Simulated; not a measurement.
# O5SePr2SnTa, a composed functional +U: a self-consistent calculation at fixed positions

Program: an electronic-structure code (development build), plane waves with its own PAW datasets. The cell is a stack of two films. It was generated, and needn't be a real material.

## Input

Lengths are in Å, energies in eV and positions fractional. Keys for the starting density, mixing and convergence are left out.

```yaml
crystal:
  lattice:
    - [6.460851, 0.021958, 0.001064]
    - [-0.013838, -3.99236, -0.047217]
    - [0.001145, 0.080653, 6.978345]
  atoms:
    - { symbol: O, position: [0.676833, 0.698966, 0.095536] }
    - { symbol: O, position: [0.42164, 0.219673, 0.297891] }
    - { symbol: Se, position: [0.047222, 0.635592, 0.48622] }
    - { symbol: Pr, position: [0.362211, 0.680041, 0.110878], spin: 2.0 }
    - { symbol: Pr, position: [0.745745, 0.186075, 0.289939], spin: -2.0 }
    - { symbol: Sn, position: [0.796254, 0.573927, 0.690216] }
    - { symbol: Ta, position: [0.351512, 0.109074, 0.731076] }
    - { symbol: O, position: [0.048298, 0.098913, 0.873424] }
    - { symbol: O, position: [0.305147, 0.660643, 0.702037] }
    - { symbol: O, position: [0.599048, 0.088395, 0.870461] }
kpoints:
  mp_grid: { grid: [3, 5, 3], shift: [0.5, 0.0, 0.5] }
magnetization:
  spin_polarized: true
scf:
  occupations: { method: methfessel_paxton, width: 0.0735 }
hamiltonian:
  pseudopotentials: { kind: paw }
  xc:
    exchange: { pbe: { weight: 1.0, kappa: 0.717, mu: 0.1008 } }
    correlation: { pbe: { weight: 1.0, beta: 0.0795 } }
  hubbard:
    projectors: all-electron-ortho-atomic
    sites: [{ species: Pr, l: f, u: 5.77, j: 0.78 }]
basis:
  ecutwfc: 420
```

## Result

- Free energy: -37448.2342 eV per cell, -3744.8234 eV per atom (its zero depends on the PAW datasets)
- Energy extrapolated to zero smearing: -37448.2341 eV per cell
- Valence electrons: 99
- k-points at the start of the run: 23
- Spin: collinear
- Total spin moment of the cell: about -0.4 μB

Electrons near each atom are the smooth valence density's integral over a sphere (radii in Å: O 0.95, Se 1.40, Pr 1.40, Sn 1.40, Ta 1.40). The spheres may overlap, only waves up to 11 Å⁻¹ are summed, and the values aren't ionic charges. The spin moments are the program's own, from other spheres that don't overlap.

| Atom | Electrons | Spin moment, μB |
|---|---|---|
| O 1 | 5.66 | 0.00 |
| O 2 | 5.65 | -0.01 |
| Se 3 | 15.42 | 0.00 |
| Pr 4 | 10.61 | 1.80 |
| Pr 5 | 10.54 | -1.83 |
| Sn 6 | 12.37 | -0.01 |
| Ta 7 | 11.71 | -0.05 |
| O 8 | 5.43 | -0.04 |
| O 9 | 5.76 | 0.00 |
| O 10 | 5.61 | 0.01 |

Long-wave Fourier components of the smooth valence density, as its integral over the cell times exp(-iG·r), in electrons:

| h k l | d, Å | Re | Im |
|---|---|---|---|
| 0 0 1 | 6.977 | -5.65 | 8.89 |
| 1 0 0 | 6.461 | -4.75 | -0.06 |
| 1 0 1 | 4.741 | -11.4 | 5.75 |
| 1 0 -1 | 4.740 | -22.9 | -3.99 |
| 0 1 0 | 3.991 | -5.86 | 7.07 |
| 0 1 -1 | 3.500 | 14.6 | -4.89 |
| 0 0 2 | 3.489 | -13.5 | -4.03 |
| 0 1 1 | 3.430 | 9.69 | -1.77 |
| 1 -1 0 | 3.406 | -13.8 | -12.4 |
| 1 1 0 | 3.385 | -6.50 | 5.21 |
| 2 0 0 | 3.230 | -5.28 | 6.84 |
| 1 -1 1 | 3.085 | 23.1 | 17.6 |
| 1 0 2 | 3.070 | 15.3 | 3.08 |
| 1 1 -1 | 3.070 | -1.83 | -2.78 |

This state isn't known to be the ground state. An open f shell has many self-consistent states, and a run often ends in a higher one.
